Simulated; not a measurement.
# Ba2Li2S2O8, r2SCAN: a self-consistent calculation at fixed positions

Program: an electronic-structure code (development build), plane waves with its own PAW datasets. The cell is a known structure type with other elements put in, at an estimated volume. It was generated, and needn't be a real material.

## Input

Lengths are in Å, energies in eV and positions fractional. Keys for the starting density, mixing and convergence are left out.

```yaml
crystal:
  lattice:
    - [2.625597, 4.547663, 0.0]
    - [-2.625597, 4.547663, 0.0]
    - [0.0, 0.0, 8.728773]
  atoms:
    - { symbol: Ba, position: [0.0, 0.0, 0.0] }
    - { symbol: Ba, position: [0.0, 0.0, 0.5] }
    - { symbol: Li, position: [0.33333, 0.33334, 0.311] }
    - { symbol: Li, position: [0.66667, 0.66666, 0.811] }
    - { symbol: S, position: [0.33333, 0.33334, 0.70785] }
    - { symbol: S, position: [0.66667, 0.66666, 0.20785] }
    - { symbol: O, position: [0.33333, 0.33334, 0.5411] }
    - { symbol: O, position: [0.66667, 0.66666, 0.0411] }
    - { symbol: O, position: [0.3589, 0.0622, 0.7615] }
    - { symbol: O, position: [0.9378, 0.4211, 0.2615] }
    - { symbol: O, position: [0.5789, 0.3589, 0.7615] }
    - { symbol: O, position: [0.6411, 0.9378, 0.2615] }
    - { symbol: O, position: [0.0622, 0.5789, 0.7615] }
    - { symbol: O, position: [0.4211, 0.6411, 0.2615] }
kpoints:
  mp_grid: { grid: [4, 4, 2], shift: [0.0, 0.0, 0.0] }
magnetization:
  spin_polarized: false
scf:
  occupations: { method: cold, width: 0.0393 }
  lower_state_search: "off"
hamiltonian:
  pseudopotentials: { kind: paw }
  xc: r2scan
basis:
  ecutwfc: 500
```

## Result

- Free energy: -18704.2417 eV per cell, -1336.0173 eV per atom (its zero depends on the PAW datasets)
- Energy extrapolated to zero smearing: -18704.2384 eV per cell
- Valence electrons: 86
- k-points at the start of the run: 8
- Spin: not polarised

Electrons near each atom are the smooth valence density's integral over a sphere (radii in Å: Ba 1.40, Li 1.40, S 1.32, O 0.95). The spheres may overlap, only waves up to 11 Å⁻¹ are summed, and the values aren't ionic charges.

| Atom | Electrons |
|---|---|
| Ba 1 | 7.35 |
| Ba 2 | 7.35 |
| Li 3 | 3.54 |
| Li 4 | 3.54 |
| S 5 | 10.91 |
| S 6 | 10.91 |
| O 7 | 6.03 |
| O 8 | 6.03 |
| O 9 | 6.05 |
| O 10 | 6.05 |
| O 11 | 6.05 |
| O 12 | 6.05 |
| O 13 | 6.05 |
| O 14 | 6.05 |

Long-wave Fourier components of the smooth valence density, as its integral over the cell times exp(-iG·r), in electrons:

| h k l | d, Å | Re | Im |
|---|---|---|---|
| 0 1 0 | 4.548 | -6.05 | 0.00 |
| 1 0 0 | 4.548 | -6.05 | 0.00 |
| 1 1 0 | 4.548 | -6.05 | 0.00 |
| 0 0 2 | 4.364 | -19.9 | -1.37 |
| 0 1 1 | 4.033 | 11.4 | 10.8 |
| 0 1 -1 | 4.033 | -11.4 | 10.8 |
| 1 0 1 | 4.033 | 11.4 | 10.8 |
| 1 0 -1 | 4.033 | -11.4 | 10.8 |
| 1 1 1 | 4.033 | -11.4 | -10.8 |
| 1 1 -1 | 4.033 | 11.4 | -10.8 |
| 0 1 2 | 3.149 | 12.2 | 1.45 |
| 0 1 -2 | 3.149 | 12.2 | -1.45 |
| 1 0 2 | 3.149 | 12.2 | 1.45 |
| 1 0 -2 | 3.149 | 12.2 | -1.45 |

This state isn't known to be the ground state.
